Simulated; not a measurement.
# Te5Rb2Hf2Ag2, a composed functional: a self-consistent calculation at fixed positions

Program: an electronic-structure code (development build), plane waves with its own PAW datasets. The cell is a crystal's, with a point defect. It was generated, and needn't be a real material.

## Input

Lengths are in Å, energies in eV and positions fractional. Keys for the starting density, mixing and convergence are left out.

```yaml
crystal:
  lattice:
    - [9.225477, -0.141658, 0.059759]
    - [-0.066391, 4.196482, 0.07188]
    - [-4.014291, 0.235102, 10.298122]
  atoms:
    - { symbol: Te, position: [0.098273, 0.746585, 0.86282] }
    - { symbol: Rb, position: [0.736589, 0.236517, 0.706264] }
    - { symbol: Rb, position: [0.260625, 0.746524, 0.289064] }
    - { symbol: Te, position: [0.452871, 0.254217, 0.126051] }
    - { symbol: Te, position: [0.543467, 0.723755, 0.871597] }
    - { symbol: Hf, position: [0.681912, 0.77145, 0.16928] }
    - { symbol: Hf, position: [0.306692, 0.270914, 0.837968] }
    - { symbol: Te, position: [0.731039, 0.757757, 0.422375] }
    - { symbol: Te, position: [0.25999, 0.245281, 0.550889] }
    - { symbol: Ag, position: [0.073306, 0.754034, 0.609677] }
    - { symbol: Ag, position: [0.916489, 0.252157, 0.382696] }
kpoints:
  mp_grid: { grid: [2, 4, 2], shift: [0.0, 0.0, 0.5] }
magnetization:
  spin_polarized: false
scf:
  occupations: { method: fermi_dirac, width: 0.0633 }
  lower_state_search: "off"
hamiltonian:
  pseudopotentials: { kind: paw }
  xc: { exchange: r2scan, correlation: pbe }
basis:
  ecutwfc: 500
```

## Result

- Free energy: -88203.4098 eV per cell, -8018.4918 eV per atom (its zero depends on the PAW datasets)
- Energy extrapolated to zero smearing: -88203.3985 eV per cell
- Valence electrons: 188
- k-points at the start of the run: 8
- Spin: not polarised

Electrons near each atom are the smooth valence density's integral over a sphere (radii in Å: Te 1.40, Rb 1.40, Hf 1.40, Ag 1.40). The spheres may overlap, only waves up to 11 Å⁻¹ are summed, and the values aren't ionic charges.

| Atom | Electrons |
|---|---|
| Te 1 | 14.21 |
| Rb 2 | 7.47 |
| Rb 3 | 7.47 |
| Te 4 | 14.26 |
| Te 5 | 14.24 |
| Hf 6 | 23.68 |
| Hf 7 | 23.68 |
| Te 8 | 14.25 |
| Te 9 | 14.14 |
| Ag 10 | 18.00 |
| Ag 11 | 17.98 |

Long-wave Fourier components of the smooth valence density, as its integral over the cell times exp(-iG·r), in electrons:

| h k l | d, Å | Re | Im |
|---|---|---|---|
| 0 0 1 | 10.319 | -3.55 | 8.01 |
| 1 0 0 | 8.616 | -7.28 | -8.65 |
| 1 0 -1 | 8.209 | -89.1 | -17.4 |
| 1 0 1 | 5.691 | 4.88 | 3.61 |
| 1 0 -2 | 5.346 | 2.62 | -14.6 |
| 0 0 2 | 5.160 | -13.1 | 16.9 |
| 2 0 -1 | 4.601 | 4.78 | -11.6 |
| 2 0 0 | 4.308 | -23.3 | -13.4 |
| 0 1 0 | 4.193 | -1.06 | 11.6 |
| 2 0 -2 | 4.104 | 32.6 | 4.73 |
| 0 1 1 | 3.932 | 6.24 | 1.71 |
| 1 0 2 | 3.861 | 17.2 | 5.43 |
| 0 1 -1 | 3.839 | -11.8 | 11.8 |
| 1 -1 -1 | 3.801 | -11.2 | -0.57 |

This state isn't known to be the ground state.
